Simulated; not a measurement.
# Rh4C8Ce4, PBE: a self-consistent calculation at fixed positions

Program: an electronic-structure code (development build), plane waves with its own PAW datasets. The cell is strained, with displaced atoms. It was generated, and needn't be a real material.

## Input

Lengths are in Å, energies in eV and positions fractional. Keys for the starting density, mixing and convergence are left out.

```yaml
crystal:
  lattice:
    - [3.999242, -0.003319, -0.00035]
    - [-0.003319, 3.999402, -0.000876]
    - [-0.00136, -0.003405, 15.550909]
  atoms:
    - { symbol: Rh, position: [0.154229, 0.145039, 0.596313] }
    - { symbol: Rh, position: [0.84264, 0.141185, 0.349459] }
    - { symbol: Rh, position: [0.834213, 0.863593, 0.093608] }
    - { symbol: Rh, position: [0.134871, 0.848021, 0.845066] }
    - { symbol: C, position: [0.153398, 0.13779, 0.458901] }
    - { symbol: C, position: [0.81937, 0.15683, 0.20703] }
    - { symbol: C, position: [0.837357, 0.814342, 0.962014] }
    - { symbol: C, position: [0.18081, 0.819263, 0.707453] }
    - { symbol: C, position: [0.122533, 0.653854, 0.636586] }
    - { symbol: C, position: [0.378143, 0.129637, 0.389599] }
    - { symbol: C, position: [0.831351, 0.342947, 0.137167] }
    - { symbol: C, position: [0.640856, 0.854895, 0.889084] }
    - { symbol: Ce, position: [0.336392, 0.359259, 0.996751] }
    - { symbol: Ce, position: [0.655971, 0.322869, 0.747065] }
    - { symbol: Ce, position: [0.639618, 0.642357, 0.498918] }
    - { symbol: Ce, position: [0.34948, 0.627284, 0.252401] }
kpoints:
  mp_grid: { grid: [5, 5, 2], shift: [0.0, 0.0, 0.5] }
magnetization:
  spin_polarized: false
scf:
  occupations: { method: fermi_dirac }
  lower_state_search: "off"
hamiltonian:
  pseudopotentials: { kind: paw }
  xc: pbe
basis:
  ecutwfc: 420
```

## Result

- Free energy: -53925.1410 eV per cell, -3370.3213 eV per atom (its zero depends on the PAW datasets)
- Energy extrapolated to zero smearing: -53924.6547 eV per cell
- Valence electrons: 148
- k-points at the start of the run: 25
- Spin: not polarised

Electrons near each atom are the smooth valence density's integral over a sphere (radii in Å: Rh 1.40, C 1.06, Ce 1.40). The spheres may overlap, only waves up to 11 Å⁻¹ are summed, and the values aren't ionic charges.

| Atom | Electrons |
|---|---|
| Rh 1 | 16.59 |
| Rh 2 | 16.63 |
| Rh 3 | 16.64 |
| Rh 4 | 16.55 |
| C 5 | 4.10 |
| C 6 | 4.24 |
| C 7 | 4.15 |
| C 8 | 4.27 |
| C 9 | 4.31 |
| C 10 | 4.16 |
| C 11 | 4.27 |
| C 12 | 4.12 |
| Ce 13 | 9.27 |
| Ce 14 | 9.27 |
| Ce 15 | 9.28 |
| Ce 16 | 9.26 |

Long-wave Fourier components of the smooth valence density, as its integral over the cell times exp(-iG·r), in electrons:

| h k l | d, Å | Re | Im |
|---|---|---|---|
| 0 0 1 | 15.551 | -0.59 | 0.59 |
| 0 0 2 | 7.776 | 1.24 | 0.51 |
| 0 0 3 | 5.184 | 1.30 | -1.12 |
| 0 1 0 | 3.999 | 22.5 | -0.26 |
| 1 0 0 | 3.999 | 19.4 | 2.03 |
| 0 0 4 | 3.888 | -17.2 | -19.6 |
| 0 1 -1 | 3.874 | 6.65 | 21.4 |
| 1 0 -1 | 3.873 | -22.2 | 5.28 |
| 1 0 1 | 3.873 | 23.5 | 10.5 |
| 0 1 1 | 3.873 | -8.08 | 21.9 |
| 0 1 -2 | 3.557 | 2.50 | -4.92 |
| 1 0 -2 | 3.557 | -0.75 | 5.22 |
| 1 0 2 | 3.556 | -0.95 | -5.06 |
| 0 1 2 | 3.556 | 0.01 | 6.69 |

This state isn't known to be the ground state.
